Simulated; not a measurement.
# Ca4Pb2P4, r2SCAN: a self-consistent calculation at fixed positions

Program: an electronic-structure code (development build), plane waves with its own PAW datasets. The cell is a known structure type with other elements put in, at an estimated volume. It was generated, and needn't be a real material.

## Input

Lengths are in Å, energies in eV and positions fractional. Keys for the starting density, mixing and convergence are left out.

```yaml
crystal:
  lattice:
    - [4.356109, 0.0, 0.0]
    - [2.178054, -8.346465, 0.0]
    - [0.0, 0.0, -7.314962]
  atoms:
    - { symbol: Ca, position: [0.2991, 0.4018, 0.42792] }
    - { symbol: Ca, position: [0.7009, 0.5982, 0.92792] }
    - { symbol: Ca, position: [0.46511, 0.06978, 0.76894] }
    - { symbol: Ca, position: [0.53489, 0.93022, 0.26894] }
    - { symbol: Pb, position: [0.09901, 0.80198, 0.60833] }
    - { symbol: Pb, position: [0.90099, 0.19802, 0.10833] }
    - { symbol: P, position: [0.06242, 0.87516, 0.97878] }
    - { symbol: P, position: [0.93758, 0.12484, 0.47878] }
    - { symbol: P, position: [0.32034, 0.35932, 0.0047] }
    - { symbol: P, position: [0.67966, 0.64068, 0.5047] }
kpoints:
  mp_grid: { grid: [4, 2, 3], shift: [0.0, 0.5, 0.0] }
magnetization:
  spin_polarized: false
scf:
  occupations: { method: fermi_dirac, width: 0.0116 }
  lower_state_search: "off"
hamiltonian:
  pseudopotentials: { kind: paw }
  xc: r2scan
basis:
  ecutwfc: 500
```

## Result

- Free energy: -34172.3142 eV per cell, -3417.2314 eV per atom (its zero depends on the PAW datasets)
- Energy extrapolated to zero smearing: -34172.3142 eV per cell
- Valence electrons: 88
- k-points at the start of the run: 8
- Spin: not polarised

Electrons near each atom are the smooth valence density's integral over a sphere (radii in Å: Ca 1.40, Pb 1.40, P 1.39). The spheres may overlap, only waves up to 11 Å⁻¹ are summed, and the values aren't ionic charges.

| Atom | Electrons |
|---|---|
| Ca 1 | 8.34 |
| Ca 2 | 8.34 |
| Ca 3 | 8.39 |
| Ca 4 | 8.39 |
| Pb 5 | 12.17 |
| Pb 6 | 12.17 |
| P 7 | 4.44 |
| P 8 | 4.44 |
| P 9 | 4.49 |
| P 10 | 4.49 |

Long-wave Fourier components of the smooth valence density, as its integral over the cell times exp(-iG·r), in electrons:

| h k l | d, Å | Re | Im |
|---|---|---|---|
| 0 1 0 | 8.347 | 10.4 | 0.00 |
| 0 1 1 | 5.501 | -11.7 | -9.69 |
| 0 1 -1 | 5.501 | 11.7 | -9.69 |
| 1 0 0 | 4.215 | 1.32 | 0.00 |
| 1 1 0 | 4.215 | 1.31 | 0.00 |
| 0 2 0 | 4.173 | -3.21 | 0.00 |
| 0 0 2 | 3.658 | 9.55 | -3.12 |
| 1 0 1 | 3.652 | 4.05 | 11.9 |
| 1 0 -1 | 3.652 | -4.05 | 11.9 |
| 1 1 1 | 3.652 | -4.05 | -11.9 |
| 1 1 -1 | 3.652 | 4.05 | -11.9 |
| 0 2 1 | 3.625 | 7.79 | -10.1 |
| 0 2 -1 | 3.625 | -7.79 | -10.1 |
| 1 -1 0 | 3.430 | 1.55 | 0.00 |

This state isn't known to be the ground state.
